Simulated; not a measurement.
# CrRb2F6, a composed functional +U: a self-consistent calculation at fixed positions

Program: an electronic-structure code (development build), plane waves with its own PAW datasets. The cell is a slab in vacuum. It was generated, and needn't be a real material.

## Input

Lengths are in Å, energies in eV and positions fractional. Keys for the starting density, mixing and convergence are left out.

```yaml
crystal:
  lattice:
    - [5.849271, 0.0, 0.0]
    - [-2.947573, 5.056871, 0.0]
    - [0.0, 0.0, 16.6316]
  atoms:
    - { symbol: Cr, position: [0.191021, 0.846973, 0.147496] }
    - { symbol: Rb, position: [0.503175, 0.489504, 0.216119] }
    - { symbol: Rb, position: [0.839112, 0.162602, 0.07655] }
    - { symbol: F, position: [0.041673, 0.97564, 0.197708] }
    - { symbol: F, position: [0.450979, 0.973228, 0.204264] }
    - { symbol: F, position: [0.281722, 0.708497, 0.084233] }
    - { symbol: F, position: [0.901703, 0.710108, 0.084979] }
    - { symbol: F, position: [0.313694, 0.109843, 0.084627] }
    - { symbol: F, position: [0.023903, 0.560285, 0.203251] }
kpoints:
  mp_grid: { grid: [4, 4, 1], shift: [0.0, 0.5, 0.0] }
magnetization:
  spin_polarized: true
scf:
  occupations: { method: fermi_dirac }
hamiltonian:
  pseudopotentials: { kind: paw }
  xc: { exchange: r2scan, correlation: pbe }
  hubbard:
    projectors: all-electron-ortho-atomic
    sites: [{ species: Cr, l: d, u_eff: 3.06 }]
basis:
  ecutwfc: 500
```

## Result

- Free energy: -14800.3844 eV per cell, -1644.4872 eV per atom (its zero depends on the PAW datasets)
- Energy extrapolated to zero smearing: -14800.3844 eV per cell
- Valence electrons: 74
- k-points at the start of the run: 8
- Spin: collinear
- Total spin moment of the cell: about 2.0 μB

Electrons near each atom are the smooth valence density's integral over a sphere (radii in Å: Cr 1.40, Rb 1.40, F 0.96). The spheres may overlap, only waves up to 11 Å⁻¹ are summed, and the values aren't ionic charges. The spin moments are the program's own, from other spheres that don't overlap.

| Atom | Electrons | Spin moment, μB |
|---|---|---|
| Cr 1 | 18.74 | 1.39 |
| Rb 2 | 7.47 | 0.00 |
| Rb 3 | 7.47 | 0.00 |
| F 4 | 6.91 | 0.00 |
| F 5 | 6.92 | 0.01 |
| F 6 | 6.96 | 0.01 |
| F 7 | 6.83 | 0.00 |
| F 8 | 6.88 | 0.04 |
| F 9 | 6.86 | 0.04 |

Eigenvalues of the Hubbard occupation matrices (spin up; spin down):

- Cr 1 3d: 0.26 0.31 0.35 0.96 0.96; 0.16 0.17 0.21 0.29 0.31

Long-wave Fourier components of the smooth valence density, as the integral over the cell of the density times exp(-iG·r), in electrons:

| h k l | d, Å | Re | Im |
|---|---|---|---|
| 0 0 1 | 16.632 | 42.1 | -54.0 |
| 0 0 2 | 8.316 | -13.1 | -52.0 |
| 0 0 3 | 5.544 | -30.5 | -13.2 |
| 1 -1 0 | 5.073 | -11.3 | -19.0 |
| 0 1 0 | 5.057 | 12.0 | 16.5 |
| 1 0 0 | 5.053 | 9.31 | -18.4 |
| 1 -1 1 | 4.853 | -23.0 | -2.87 |
| 1 -1 -1 | 4.853 | 6.99 | -18.1 |
| 0 1 1 | 4.838 | 22.1 | 1.49 |
| 0 1 -1 | 4.838 | -3.97 | 17.1 |
| 1 0 1 | 4.835 | -7.03 | -16.0 |
| 1 0 -1 | 4.835 | 22.1 | -4.64 |
| 1 -1 2 | 4.331 | -15.6 | 15.6 |
| 1 -1 -2 | 4.331 | 15.4 | -4.70 |

This state isn't known to be the ground state.
